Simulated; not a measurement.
# CdO2Cu3, a composed functional: a self-consistent calculation at fixed positions

Program: an electronic-structure code (development build), plane waves with its own PAW datasets. The cell is a known structure type with other elements put in, at an estimated volume. It was generated, and needn't be a real material.

## Input

Lengths are in Å, energies in eV and positions fractional. Keys for the starting density, mixing and convergence are left out.

```yaml
crystal:
  lattice:
    - [2.3903972, 4.14028747, 0.0]
    - [-2.3903972, 4.14028747, 0.0]
    - [0.0, 0.0, 4.95563541]
  atoms:
    - { symbol: Cd, position: [0.0, 0.0, 0.5] }
    - { symbol: O, position: [0.3333, 0.3334, 0.19] }
    - { symbol: O, position: [0.6667, 0.6666, 0.81] }
    - { symbol: Cu, position: [0.5, 0.0, 0.0] }
    - { symbol: Cu, position: [0.5, 0.5, 0.0] }
    - { symbol: Cu, position: [0.0, 0.5, 0.0] }
kpoints:
  mp_grid: { grid: [4, 4, 4], shift: [0.0, 0.0, 0.5] }
magnetization:
  spin_polarized: false
scf:
  occupations: { method: fermi_dirac }
  lower_state_search: "off"
hamiltonian:
  pseudopotentials: { kind: paw }
  xc:
    exchange: { pbe: { weight: 1.0, kappa: 1.294, mu: 0.152 } }
    correlation: lyp
basis:
  ecutwfc: 420
```

## Result

- Free energy: -29116.2914 eV per cell, -4852.7152 eV per atom (its zero depends on the PAW datasets)
- Energy extrapolated to zero smearing: -29116.2406 eV per cell
- Valence electrons: 89
- k-points at the start of the run: 20
- Spin: not polarised

Electrons near each atom are the smooth valence density's integral over a sphere (radii in Å: Cd 1.40, O 0.95, Cu 1.40). The spheres may overlap, only waves up to 11 Å⁻¹ are summed, and the values aren't ionic charges.

| Atom | Electrons |
|---|---|
| Cd 1 | 18.50 |
| O 2 | 6.03 |
| O 3 | 6.03 |
| Cu 4 | 20.25 |
| Cu 5 | 20.25 |
| Cu 6 | 20.25 |

Long-wave Fourier components of the smooth valence density, as its integral over the cell times exp(-iG·r), in electrons:

| h k l | d, Å | Re | Im |
|---|---|---|---|
| 0 0 1 | 4.956 | 37.9 | 0.00 |
| 0 1 0 | 4.140 | -5.49 | 0.00 |
| 1 0 0 | 4.140 | -5.49 | 0.00 |
| 1 1 0 | 4.140 | -5.49 | 0.00 |
| 0 1 1 | 3.177 | -37.8 | 0.00 |
| 0 1 -1 | 3.177 | -23.1 | 0.00 |
| 1 1 1 | 3.177 | -23.1 | 0.00 |
| 1 1 -1 | 3.177 | -37.9 | 0.00 |
| 1 0 1 | 3.177 | -37.9 | 0.00 |
| 1 0 -1 | 3.177 | -23.1 | 0.00 |
| 0 0 2 | 2.478 | 45.5 | 0.00 |
| 1 2 0 | 2.390 | 5.81 | 0.00 |
| 1 -1 0 | 2.390 | 5.81 | 0.00 |
| 2 1 0 | 2.390 | 5.81 | 0.00 |

This state isn't known to be the ground state.
